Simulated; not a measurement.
# LuTl3, PBE: a self-consistent calculation at fixed positions

Program: an electronic-structure code (development build), plane waves with its own PAW datasets. The cell is strained, with displaced atoms. It was generated, and needn't be a real material.

## Input

Lengths are in Å, energies in eV and positions fractional. Keys for the starting density, mixing and convergence are left out.

```yaml
crystal:
  lattice:
    - [4.573772, 0.005369, 0.025379]
    - [0.005369, 4.549098, 0.067076]
    - [0.025379, 0.067076, 4.519511]
  atoms:
    - { symbol: Lu, position: [0.006837, 0.000148, 0.975689] }
    - { symbol: Tl, position: [0.034992, 0.504023, 0.495382] }
    - { symbol: Tl, position: [0.514425, 0.001975, 0.495384] }
    - { symbol: Tl, position: [0.473902, 0.501811, 0.006617] }
kpoints:
  mp_grid: { grid: [4, 4, 4], shift: [0.5, 0.5, 0.0] }
magnetization:
  spin_polarized: false
scf:
  occupations: { method: methfessel_paxton, width: 0.1274 }
  lower_state_search: "off"
hamiltonian:
  pseudopotentials: { kind: paw }
  xc: pbe
basis:
  ecutwfc: 420
```

## Result

- Free energy: -49064.8331 eV per cell, -12266.2083 eV per atom (its zero depends on the PAW datasets)
- Energy extrapolated to zero smearing: -49064.8340 eV per cell
- Valence electrons: 64
- k-points at the start of the run: 32
- Spin: not polarised

Electrons near each atom are the smooth valence density's integral over a sphere (radii in Å: Lu 1.40, Tl 1.40). The spheres may overlap, only waves up to 11 Å⁻¹ are summed, and the values aren't ionic charges.

| Atom | Electrons |
|---|---|
| Lu 1 | 22.87 |
| Tl 2 | 11.43 |
| Tl 3 | 11.42 |
| Tl 4 | 11.44 |

Long-wave Fourier components of the smooth valence density, as its integral over the cell times exp(-iG·r), in electrons:

| h k l | d, Å | Re | Im |
|---|---|---|---|
| 1 0 0 | 4.574 | 11.0 | -3.68 |
| 0 1 0 | 4.548 | 11.1 | 0.21 |
| 0 0 1 | 4.518 | 10.8 | 2.20 |
| 0 1 1 | 3.253 | 10.2 | 3.02 |
| 1 0 1 | 3.232 | 10.4 | 2.00 |
| 1 1 0 | 3.228 | 10.5 | 2.91 |
| 1 -1 0 | 3.221 | 10.4 | 2.55 |
| 1 0 -1 | 3.196 | 10.3 | -4.03 |
| 0 1 -1 | 3.159 | 10.1 | -3.01 |
| 1 1 1 | 2.663 | 33.6 | 0.66 |
| 1 -1 -1 | 2.639 | 32.9 | -3.73 |
| 1 -1 1 | 2.607 | 32.8 | 1.25 |
| 1 1 -1 | 2.591 | 32.2 | -4.25 |
| 2 0 0 | 2.287 | 27.7 | -2.60 |

This state isn't known to be the ground state.
